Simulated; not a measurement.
# Y2Mn2O6, a composed functional: a self-consistent calculation at fixed positions

Program: an electronic-structure code (development build), plane waves with its own PAW datasets. The cell is strained, with displaced atoms. It was generated, and needn't be a real material.

## Input

Lengths are in Å, energies in eV and positions fractional. Keys for the starting density, mixing and convergence are left out.

```yaml
crystal:
  lattice:
    - [1.792864, 3.148999, 0.007549]
    - [-3.616125, 0.017544, 0.003506]
    - [-0.010966, 0.033595, 11.56944]
  atoms:
    - { symbol: "Y", position: [0.957548, 0.964853, 0.998339] }
    - { symbol: "Y", position: [0.984932, 0.013095, 0.500315] }
    - { symbol: Mn, position: [0.680517, 0.316615, 0.252477] }
    - { symbol: Mn, position: [0.308591, 0.656789, 0.735744] }
    - { symbol: O, position: [0.973461, 0.010465, 0.261416] }
    - { symbol: O, position: [0.036247, 0.007731, 0.751951] }
    - { symbol: O, position: [0.639037, 0.382547, 0.088136] }
    - { symbol: O, position: [0.367349, 0.634098, 0.581498] }
    - { symbol: O, position: [0.643614, 0.320025, 0.412073] }
    - { symbol: O, position: [0.359841, 0.695661, 0.899767] }
kpoints:
  mp_grid: { grid: [6, 6, 2], shift: [0.0, 0.5, 0.5] }
magnetization:
  spin_polarized: false
scf:
  occupations: { method: fermi_dirac, width: 0.1262 }
  lower_state_search: "off"
hamiltonian:
  pseudopotentials: { kind: paw }
  xc: { exchange: { rpbe: 0.11, slater: 0.89 }, correlation: pbe }
basis:
  ecutwfc: 420
```

## Result

- Free energy: -18391.0241 eV per cell, -1839.1024 eV per atom (its zero depends on the PAW datasets)
- Energy extrapolated to zero smearing: -18390.6352 eV per cell
- Valence electrons: 88
- k-points at the start of the run: 36
- Spin: not polarised

Electrons near each atom are the smooth valence density's integral over a sphere (radii in Å: Y 1.40, Mn 1.40, O 0.95). The spheres may overlap, only waves up to 11 Å⁻¹ are summed, and the values aren't ionic charges.

| Atom | Electrons |
|---|---|
| Y 1 | 8.98 |
| Y 2 | 9.03 |
| Mn 3 | 15.05 |
| Mn 4 | 15.14 |
| O 5 | 5.51 |
| O 6 | 5.49 |
| O 7 | 5.66 |
| O 8 | 5.73 |
| O 9 | 5.68 |
| O 10 | 5.63 |

Long-wave Fourier components of the smooth valence density, as its integral over the cell times exp(-iG·r), in electrons:

| h k l | d, Å | Re | Im |
|---|---|---|---|
| 0 0 1 | 11.569 | -2.24 | 0.26 |
| 0 0 2 | 5.785 | -10.6 | -0.27 |
| 0 0 3 | 3.856 | 2.71 | 0.32 |
| 1 0 0 | 3.158 | -0.38 | 1.62 |
| 0 1 0 | 3.151 | -0.13 | -0.10 |
| 1 -1 0 | 3.125 | 1.67 | 1.90 |
| 1 0 1 | 3.051 | 28.3 | 2.07 |
| 0 1 1 | 3.044 | -25.6 | 1.39 |
| 1 0 -1 | 3.042 | -27.9 | 1.10 |
| 0 1 -1 | 3.037 | 26.4 | 3.41 |
| 1 -1 1 | 3.018 | -22.7 | -2.07 |
| 1 -1 -1 | 3.016 | 23.8 | -3.12 |
| 0 0 4 | 2.892 | 27.1 | 0.37 |
| 1 0 2 | 2.778 | 2.42 | 3.60 |

This state isn't known to be the ground state.
